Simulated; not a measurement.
# Al2Ag2Se4, PBE: a self-consistent calculation at fixed positions

Program: an electronic-structure code (development build), plane waves with its own PAW datasets. The cell is a known structure type with other elements put in, at an estimated volume. It was generated, and needn't be a real material.

## Input

Lengths are in Å, energies in eV and positions fractional. Keys for the starting density, mixing and convergence are left out.

```yaml
crystal:
  lattice:
    - [0.0, 5.969099, 0.0]
    - [5.969099, 0.0, 0.0]
    - [2.98455, 2.98455, -5.607881]
  atoms:
    - { symbol: Al, position: [0.5, 0.5, 0.0] }
    - { symbol: Al, position: [0.25, 0.75, 0.5] }
    - { symbol: Ag, position: [0.0, 0.0, 0.0] }
    - { symbol: Ag, position: [0.75, 0.25, 0.5] }
    - { symbol: Se, position: [0.375, 0.385, 0.75] }
    - { symbol: Se, position: [0.615, 0.125, 0.25] }
    - { symbol: Se, position: [0.875, 0.865, 0.75] }
    - { symbol: Se, position: [0.135, 0.625, 0.25] }
kpoints:
  mp_grid: { grid: [4, 4, 3], shift: [0.5, 0.5, 0.5] }
magnetization:
  spin_polarized: false
scf:
  occupations: { method: fermi_dirac }
  lower_state_search: "off"
hamiltonian:
  pseudopotentials: { kind: paw }
  xc: pbe
basis:
  ecutwfc: 420
```

## Result

- Free energy: -38137.0174 eV per cell, -4767.1272 eV per atom (its zero depends on the PAW datasets)
- Energy extrapolated to zero smearing: -38137.0174 eV per cell
- Valence electrons: 108
- k-points at the start of the run: 16
- Spin: not polarised

Electrons near each atom are the smooth valence density's integral over a sphere (radii in Å: Al 1.40, Ag 1.40, Se 1.40). The spheres may overlap, only waves up to 11 Å⁻¹ are summed, and the values aren't ionic charges.

| Atom | Electrons |
|---|---|
| Al 1 | 2.03 |
| Al 2 | 2.03 |
| Ag 3 | 18.16 |
| Ag 4 | 18.16 |
| Se 5 | 15.16 |
| Se 6 | 15.16 |
| Se 7 | 15.16 |
| Se 8 | 15.16 |

Long-wave Fourier components of the smooth valence density, as its integral over the cell times exp(-iG·r), in electrons:

| h k l | d, Å | Re | Im |
|---|---|---|---|
| 0 1 0 | 5.269 | 13.6 | -13.6 |
| 0 1 1 | 5.269 | 13.6 | 13.6 |
| 1 0 0 | 5.269 | 13.6 | 13.6 |
| 1 0 1 | 5.269 | 13.6 | -13.6 |
| 1 1 0 | 3.372 | 28.6 | 46.7 |
| 1 -1 1 | 3.372 | 28.6 | 46.7 |
| 1 -1 -1 | 3.372 | 28.6 | -46.7 |
| 1 1 2 | 3.372 | 28.6 | -46.7 |
| 0 1 -1 | 3.168 | 13.7 | 13.7 |
| 1 0 -1 | 3.168 | 13.7 | -13.7 |
| 0 1 2 | 3.168 | 13.7 | -13.7 |
| 1 0 2 | 3.168 | 13.7 | 13.7 |
| 0 2 1 | 2.985 | -17.2 | 0.00 |
| 2 0 1 | 2.985 | -17.2 | 0.00 |

This state isn't known to be the ground state.
